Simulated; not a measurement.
# Al2Si2Na2, PBE: a self-consistent calculation at fixed positions

Program: an electronic-structure code (development build), plane waves with its own PAW datasets. The cell is disordered. It was generated, and needn't be a real material.

## Input

Lengths are in Å, energies in eV and positions fractional. Keys for the starting density, mixing and convergence are left out.

```yaml
crystal:
  lattice:
    - [4.841235, 0.116699, 0.634975]
    - [-0.30878, 5.651291, 0.33018]
    - [0.655389, -0.866625, 4.848432]
  atoms:
    - { symbol: Al, position: [0.296063, 0.104707, 0.529635] }
    - { symbol: Al, position: [0.635868, 0.472972, 0.853993] }
    - { symbol: Si, position: [0.485212, 0.671757, 0.381427] }
    - { symbol: Si, position: [0.661749, 0.013068, 0.814707] }
    - { symbol: Na, position: [0.868849, 0.270785, 0.267466] }
    - { symbol: Na, position: [0.12182, 0.761976, 0.941734] }
kpoints:
  mp_grid: { grid: [4, 3, 4], shift: [0.5, 0.5, 0.0] }
magnetization:
  spin_polarized: false
scf:
  occupations: { method: fermi_dirac }
  lower_state_search: "off"
hamiltonian:
  pseudopotentials: { kind: paw }
  xc: pbe
basis:
  ecutwfc: 420
```

## Result

- Free energy: -5317.0827 eV per cell, -886.1804 eV per atom (its zero depends on the PAW datasets)
- Energy extrapolated to zero smearing: -5317.0392 eV per cell
- Valence electrons: 32
- k-points at the start of the run: 24
- Spin: not polarised

Electrons near each atom are the smooth valence density's integral over a sphere (radii in Å: Al 1.40, Si 1.40, Na 1.40). The spheres may overlap, only waves up to 11 Å⁻¹ are summed, and the values aren't ionic charges.

| Atom | Electrons |
|---|---|
| Al 1 | 1.86 |
| Al 2 | 1.91 |
| Si 3 | 3.02 |
| Si 4 | 3.05 |
| Na 5 | 8.40 |
| Na 6 | 8.40 |

Long-wave Fourier components of the smooth valence density, as the integral over the cell of the density times exp(-iG·r), in electrons:

| h k l | d, Å | Re | Im |
|---|---|---|---|
| 0 1 0 | 5.625 | 0.66 | 0.83 |
| 0 0 1 | 4.770 | 4.91 | -2.82 |
| 1 0 0 | 4.724 | 5.64 | 1.85 |
| 1 0 1 | 3.883 | 10.3 | -6.26 |
| 0 1 -1 | 3.880 | 8.77 | 4.02 |
| 1 1 0 | 3.634 | 10.0 | -1.71 |
| 1 -1 0 | 3.601 | -9.93 | -0.22 |
| 0 1 1 | 3.436 | -7.56 | 9.09 |
| 1 -1 1 | 3.343 | 2.07 | -2.42 |
| 1 1 1 | 3.066 | -3.79 | 2.83 |
| 1 0 -1 | 2.999 | -1.03 | -0.88 |
| 0 2 0 | 2.813 | -11.9 | 1.62 |
| 1 1 -1 | 2.743 | 11.2 | 8.07 |
| 0 2 -1 | 2.564 | -5.63 | -3.41 |

This state isn't known to be the ground state.
